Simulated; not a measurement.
# CsIr, a composed functional: a self-consistent calculation at fixed positions

Program: an electronic-structure code (development build), plane waves with its own PAW datasets. The cell is a known structure type with other elements put in, at an estimated volume. It was generated, and needn't be a real material.

## Input

Lengths are in Å, energies in eV and positions fractional. Keys for the starting density, mixing and convergence are left out.

```yaml
crystal:
  lattice:
    - [0.0, 3.087399, 3.087399]
    - [3.087399, 0.0, 3.087399]
    - [3.087399, 3.087399, 0.0]
  atoms:
    - { symbol: Cs, position: [0.0, 0.0, 0.0] }
    - { symbol: Ir, position: [0.5, 0.5, 0.5], spin: 1.0 }
kpoints:
  mp_grid: { grid: [5, 5, 5], shift: [0, 0, 0] }
magnetization:
  spin_polarized: true
scf:
  occupations: { method: fermi_dirac }
hamiltonian:
  pseudopotentials: { kind: paw }
  xc:
    exchange: pbe
    correlation: pbe
    exx: { coeff: 0.283, omega: 0.11 }
basis:
  ecutwfc: 420
```

## Result

- Free energy: -17609.0631 eV per cell, -8804.5316 eV per atom (its zero depends on the PAW datasets)
- Energy extrapolated to zero smearing: -17609.0505 eV per cell
- Valence electrons: 26
- k-points at the start of the run: 10
- Spin: collinear
- Total spin moment of the cell: about 2.0 μB

Electrons near each atom are the smooth valence density's integral over a sphere (radii in Å: Cs 1.40, Ir 1.40). The spheres may overlap, only waves up to 11 Å⁻¹ are summed, and the values aren't ionic charges. The spin moments are the program's own, from other spheres that don't overlap.

| Atom | Electrons | Spin moment, μB |
|---|---|---|
| Cs 1 | 6.77 | 0.12 |
| Ir 2 | 15.71 | 1.73 |

Long-wave Fourier components of the smooth valence density, as its integral over the cell times exp(-iG·r), in electrons:

| h k l | d, Å | Re | Im |
|---|---|---|---|
| 0 0 1 | 3.565 | -7.59 | 0.00 |
| 0 1 0 | 3.565 | -7.59 | 0.00 |
| 1 0 0 | 3.565 | -7.59 | 0.00 |
| 1 1 1 | 3.565 | -7.59 | 0.00 |
| 0 1 1 | 3.087 | 13.4 | 0.00 |
| 1 0 1 | 3.087 | 13.4 | 0.00 |
| 1 1 0 | 3.087 | 13.4 | 0.00 |
| 1 2 1 | 2.183 | 7.71 | 0.00 |
| 2 1 1 | 2.183 | 7.71 | 0.00 |
| 0 1 -1 | 2.183 | 7.71 | 0.00 |
| 1 0 -1 | 2.183 | 7.71 | 0.00 |
| 1 1 2 | 2.183 | 7.71 | 0.00 |
| 1 -1 0 | 2.183 | 7.71 | 0.00 |
| 0 1 2 | 1.862 | -4.65 | 0.00 |

This state isn't known to be the ground state.
